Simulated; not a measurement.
# MoKRb2F6, PBE: a self-consistent calculation at fixed positions

Program: an electronic-structure code (development build), plane waves with its own PAW datasets. The cell matches entry 1527539 of the Crystallography Open Database, at 1.030 times its volume per atom.

## Input

Lengths are in Å, energies in eV and positions fractional. Keys for the starting density, mixing and convergence are left out.

```yaml
crystal:
  lattice:
    - [0.0, 4.499527, 4.499527]
    - [4.499527, 0.0, 4.499527]
    - [4.499527, 4.499527, 0.0]
  atoms:
    - { symbol: Mo, position: [0.0, 0.0, 0.0] }
    - { symbol: K, position: [0.5, 0.5, 0.5] }
    - { symbol: Rb, position: [0.25, 0.25, 0.25] }
    - { symbol: Rb, position: [0.75, 0.75, 0.75] }
    - { symbol: F, position: [0.773, 0.227, 0.227] }
    - { symbol: F, position: [0.227, 0.773, 0.227] }
    - { symbol: F, position: [0.227, 0.773, 0.773] }
    - { symbol: F, position: [0.773, 0.227, 0.773] }
    - { symbol: F, position: [0.227, 0.227, 0.773] }
    - { symbol: F, position: [0.773, 0.773, 0.227] }
kpoints:
  mp_grid: { grid: [4, 4, 4], shift: [0.0, 0.0, 0.0] }
magnetization:
  spin_polarized: false
scf:
  occupations: { method: fermi_dirac }
  lower_state_search: "off"
hamiltonian:
  pseudopotentials: { kind: paw }
  xc: pbe
basis:
  ecutwfc: 420
```

## Result

- Free energy: -17886.9126 eV per cell, -1788.6913 eV per atom (its zero depends on the PAW datasets)
- Energy extrapolated to zero smearing: -17886.7091 eV per cell
- Valence electrons: 83
- k-points at the start of the run: 8
- Spin: not polarised

Electrons near each atom are the smooth valence density's integral over a sphere (radii in Å: Mo 1.40, K 1.40, Rb 1.40, F 0.96). The spheres may overlap, only waves up to 11 Å⁻¹ are summed, and the values aren't ionic charges.

| Atom | Electrons |
|---|---|
| Mo 1 | 12.89 |
| K 2 | 7.97 |
| Rb 3 | 7.44 |
| Rb 4 | 7.44 |
| F 5 | 6.72 |
| F 6 | 6.72 |
| F 7 | 6.72 |
| F 8 | 6.72 |
| F 9 | 6.72 |
| F 10 | 6.72 |

Long-wave Fourier components of the smooth valence density, as its integral over the cell times exp(-iG·r), in electrons:

| h k l | d, Å | Re | Im |
|---|---|---|---|
| 0 0 1 | 5.196 | 9.56 | 0.00 |
| 0 1 0 | 5.196 | 9.56 | 0.00 |
| 1 0 0 | 5.196 | 9.56 | 0.00 |
| 1 1 1 | 5.196 | 9.56 | 0.00 |
| 0 1 1 | 4.500 | 18.2 | 0.00 |
| 1 0 1 | 4.500 | 18.2 | 0.00 |
| 1 1 0 | 4.500 | 18.2 | 0.00 |
| 0 1 -1 | 3.182 | 12.0 | 0.00 |
| 1 0 -1 | 3.182 | 12.0 | 0.00 |
| 1 1 2 | 3.182 | 12.0 | 0.00 |
| 1 -1 0 | 3.182 | 12.0 | 0.00 |
| 1 2 1 | 3.182 | 12.0 | 0.00 |
| 2 1 1 | 3.182 | 12.0 | 0.00 |
| 0 1 2 | 2.713 | 0.91 | 0.00 |

This state isn't known to be the ground state.
